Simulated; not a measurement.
# Fe2La, PBE with spin-orbit coupling: a self-consistent calculation at fixed positions

Program: an electronic-structure code (development build), plane waves with its own PAW datasets. The cell is a known structure type with other elements put in, then strained and with its atoms displaced. It was generated, and needn't be a real material.

## Input

Lengths are in Å, energies in eV and positions fractional. Keys for the starting density, mixing and convergence are left out.

```yaml
crystal:
  lattice:
    - [-0.03237, 4.030898, -0.010272]
    - [4.003223, -0.03237, 0.023793]
    - [1.956496, 2.011754, -4.837418]
  atoms:
    - { symbol: Fe, position: [0.758627, 0.260674, 0.503274] }
    - { symbol: Fe, position: [0.253173, 0.741612, 0.483531] }
    - { symbol: La, position: [0.011655, 0.017056, 0.005236] }
kpoints:
  mp_grid: { grid: [5, 5, 4], shift: [0.0, 0.5, 0.5] }
magnetization:
  noncollinear: true
  spin_orbit: true
scf:
  occupations: { method: methfessel_paxton, width: 0.1205 }
hamiltonian:
  pseudopotentials: { kind: paw_fr }
  xc: pbe
basis:
  ecutwfc: 420
```

## Result

- Free energy: -15212.9208 eV per cell, -5070.9736 eV per atom (its zero depends on the PAW datasets)
- Energy extrapolated to zero smearing: -15212.9191 eV per cell
- Valence electrons: 43
- k-points at the start of the run: 50
- Spin: spinor wavefunctions, with every site's spin moment under 0.01 μB

Electrons near each atom are the smooth valence density's integral over a sphere (radii in Å: Fe 1.40, La 1.40). The spheres may overlap, only waves up to 11 Å⁻¹ are summed, and the values aren't ionic charges.

| Atom | Electrons |
|---|---|
| Fe 1 | 15.21 |
| Fe 2 | 15.21 |
| La 3 | 8.20 |

Long-wave Fourier components of the smooth valence density, as its integral over the cell times exp(-iG·r), in electrons:

| h k l | d, Å | Re | Im |
|---|---|---|---|
| 0 0 1 | 4.844 | -20.7 | -1.41 |
| 1 0 1 | 3.728 | 3.38 | -0.59 |
| 0 1 0 | 3.715 | 3.87 | -0.57 |
| 1 0 0 | 3.715 | 5.84 | -0.41 |
| 0 1 1 | 3.684 | 8.42 | -0.65 |
| 1 -1 0 | 2.863 | -18.4 | 0.79 |
| 1 1 1 | 2.817 | -18.2 | -0.71 |
| 0 1 -1 | 2.528 | 2.83 | -0.20 |
| 1 0 2 | 2.526 | 5.68 | -0.25 |
| 1 0 -1 | 2.514 | 3.70 | -0.18 |
| 0 1 2 | 2.499 | -0.95 | -0.75 |
| 1 -1 1 | 2.478 | 22.9 | 0.26 |
| 1 -1 -1 | 2.452 | 22.5 | -1.25 |
| 1 1 0 | 2.441 | 22.4 | -1.38 |

A later search on this cell and these settings reached a state 542 meV per atom lower, so the state above isn't the ground state.
